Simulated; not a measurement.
# CoS4Mo2, PBEsol +U: a self-consistent calculation at fixed positions

Program: an electronic-structure code (development build), plane waves with its own PAW datasets. The cell is a slab in vacuum. It was generated, and needn't be a real material.

## Input

Lengths are in Å, energies in eV and positions fractional. Keys for the starting density, mixing and convergence are left out.

```yaml
crystal:
  lattice:
    - [6.382188, 0.0, 0.0]
    - [-2.433438, 5.572013, 0.0]
    - [0.0, 0.0, 12.576615]
  atoms:
    - { symbol: Co, position: [0.958598, 0.958574, 0.110104] }
    - { symbol: S, position: [0.600571, 0.956008, 0.208073] }
    - { symbol: S, position: [0.249173, 0.991444, 0.030782] }
    - { symbol: S, position: [0.108649, 0.375866, 0.135543] }
    - { symbol: S, position: [0.68056, 0.520759, 0.096954] }
    - { symbol: Mo, position: [0.40842, 0.229058, 0.190214] }
    - { symbol: Mo, position: [0.445302, 0.676898, 0.074558] }
kpoints:
  mp_grid: { grid: [3, 3, 1], shift: [0.5, 0.0, 0.0] }
magnetization:
  spin_polarized: false
scf:
  occupations: { method: fermi_dirac, width: 0.0103 }
  lower_state_search: "off"
hamiltonian:
  pseudopotentials: { kind: paw }
  xc: pbesol
  hubbard:
    projectors: all-electron-ortho-atomic
    sites:
      - { species: Co, l: d, u_eff: 5.18 }
      - { species: Mo, l: d, u_eff: 1.26 }
basis:
  ecutwfc: 420
```

## Result

- Free energy: -18418.1681 eV per cell, -2631.1669 eV per atom (its zero depends on the PAW datasets)
- Energy extrapolated to zero smearing: -18418.1665 eV per cell
- Valence electrons: 69
- k-points at the start of the run: 5
- Spin: not polarised

Electrons near each atom are the smooth valence density's integral over a sphere (radii in Å: Co 1.39, S 1.32, Mo 1.40). The spheres may overlap, only waves up to 11 Å⁻¹ are summed, and the values aren't ionic charges.

| Atom | Electrons |
|---|---|
| Co 1 | 16.77 |
| S 2 | 5.37 |
| S 3 | 5.45 |
| S 4 | 5.35 |
| S 5 | 5.72 |
| Mo 6 | 12.63 |
| Mo 7 | 12.91 |

Eigenvalues of the Hubbard occupation matrices (for one spin):

- Co 1 3d: 0.33 0.82 0.94 0.96 0.97
- Mo 6 4d: 0.39 0.44 0.46 0.60 0.66
- Mo 7 4d: 0.41 0.46 0.50 0.59 0.60

Long-wave Fourier components of the smooth valence density, as the integral over the cell of the density times exp(-iG·r), in electrons:

| h k l | d, Å | Re | Im |
|---|---|---|---|
| 0 0 1 | 12.577 | 45.4 | -43.4 |
| 0 0 2 | 6.288 | 2.62 | -47.3 |
| 1 0 0 | 5.849 | -7.70 | -6.90 |
| 0 1 0 | 5.572 | 12.6 | 1.70 |
| 1 0 1 | 5.303 | -4.66 | 1.15 |
| 1 0 -1 | 5.303 | 1.25 | -11.1 |
| 1 -1 0 | 5.207 | 20.1 | 0.75 |
| 0 1 1 | 5.094 | 3.33 | -1.89 |
| 0 1 -1 | 5.094 | 11.2 | 15.1 |
| 1 -1 1 | 4.811 | 14.7 | -10.4 |
| 1 -1 -1 | 4.811 | 15.5 | 14.9 |
| 1 0 2 | 4.283 | 2.54 | -1.35 |
| 1 0 -2 | 4.283 | 7.42 | -1.55 |
| 0 0 3 | 4.192 | -18.4 | -23.7 |

This state isn't known to be the ground state. Spin polarisation was switched off, and a magnetic state may lie much lower.
